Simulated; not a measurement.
# W4Pb2, PBEsol: a self-consistent calculation at fixed positions

Program: an electronic-structure code (development build), plane waves with its own PAW datasets. The cell is a slab in vacuum. It was generated, and needn't be a real material.

## Input

Lengths are in Å, energies in eV and positions fractional. Keys for the starting density, mixing and convergence are left out.

```yaml
crystal:
  lattice:
    - [5.871155, 0.0, 0.0]
    - [2.899874, -5.081998, 0.0]
    - [0.0, 0.0, 20.47418741]
  atoms:
    - { symbol: W, position: [0.679125, 0.670598, 0.42552875] }
    - { symbol: W, position: [0.88531, 0.849856, 0.56902322] }
    - { symbol: W, position: [0.193319, 0.729672, 0.42111998] }
    - { symbol: W, position: [0.737128, 0.20484, 0.41515689] }
    - { symbol: Pb, position: [0.110869, 0.189998, 0.53171963] }
    - { symbol: Pb, position: [0.519475, 0.511357, 0.58484311] }
kpoints:
  mp_grid: { grid: [4, 4, 1], shift: [0.0, 0.0, 0.0] }
magnetization:
  spin_polarized: false
scf:
  occupations: { method: fermi_dirac }
  lower_state_search: "off"
hamiltonian:
  pseudopotentials: { kind: paw }
  xc: pbesol
efield:
  axis: 3
  dipole_correction: true
basis:
  ecutwfc: 420
```

## Result

- Free energy: -64517.0148 eV per cell, -10752.8358 eV per atom (its zero depends on the PAW datasets)
- Energy extrapolated to zero smearing: -64516.8174 eV per cell
- Valence electrons: 84
- k-points at the start of the run: 10
- Spin: not polarised

Electrons near each atom are the smooth valence density's integral over a sphere (radii in Å: W 1.40, Pb 1.40). The spheres may overlap, only waves up to 11 Å⁻¹ are summed, and the values aren't ionic charges.

| Atom | Electrons |
|---|---|
| W 1 | 12.09 |
| W 2 | 11.85 |
| W 3 | 12.01 |
| W 4 | 12.08 |
| Pb 5 | 11.92 |
| Pb 6 | 11.89 |

Long-wave Fourier components of the smooth valence density, as its integral over the cell times exp(-iG·r), in electrons:

| h k l | d, Å | Re | Im |
|---|---|---|---|
| 0 0 1 | 20.474 | -74.1 | -4.29 |
| 0 0 2 | 10.237 | 48.3 | 6.47 |
| 0 0 3 | 6.825 | -15.8 | -5.52 |
| 0 0 4 | 5.119 | -13.1 | 1.84 |
| 1 0 0 | 5.099 | 4.04 | 11.9 |
| 0 1 0 | 5.082 | -4.00 | 9.29 |
| 1 1 0 | 5.068 | 19.8 | -1.74 |
| 1 0 1 | 4.948 | -1.95 | -9.47 |
| 1 0 -1 | 4.948 | -7.43 | -10.1 |
| 0 1 1 | 4.932 | 4.86 | -8.19 |
| 0 1 -1 | 4.932 | 0.80 | -7.03 |
| 1 1 1 | 4.920 | -17.5 | -0.17 |
| 1 1 -1 | 4.920 | -15.2 | 4.84 |
| 1 0 2 | 4.564 | 1.61 | 2.93 |

This state isn't known to be the ground state.
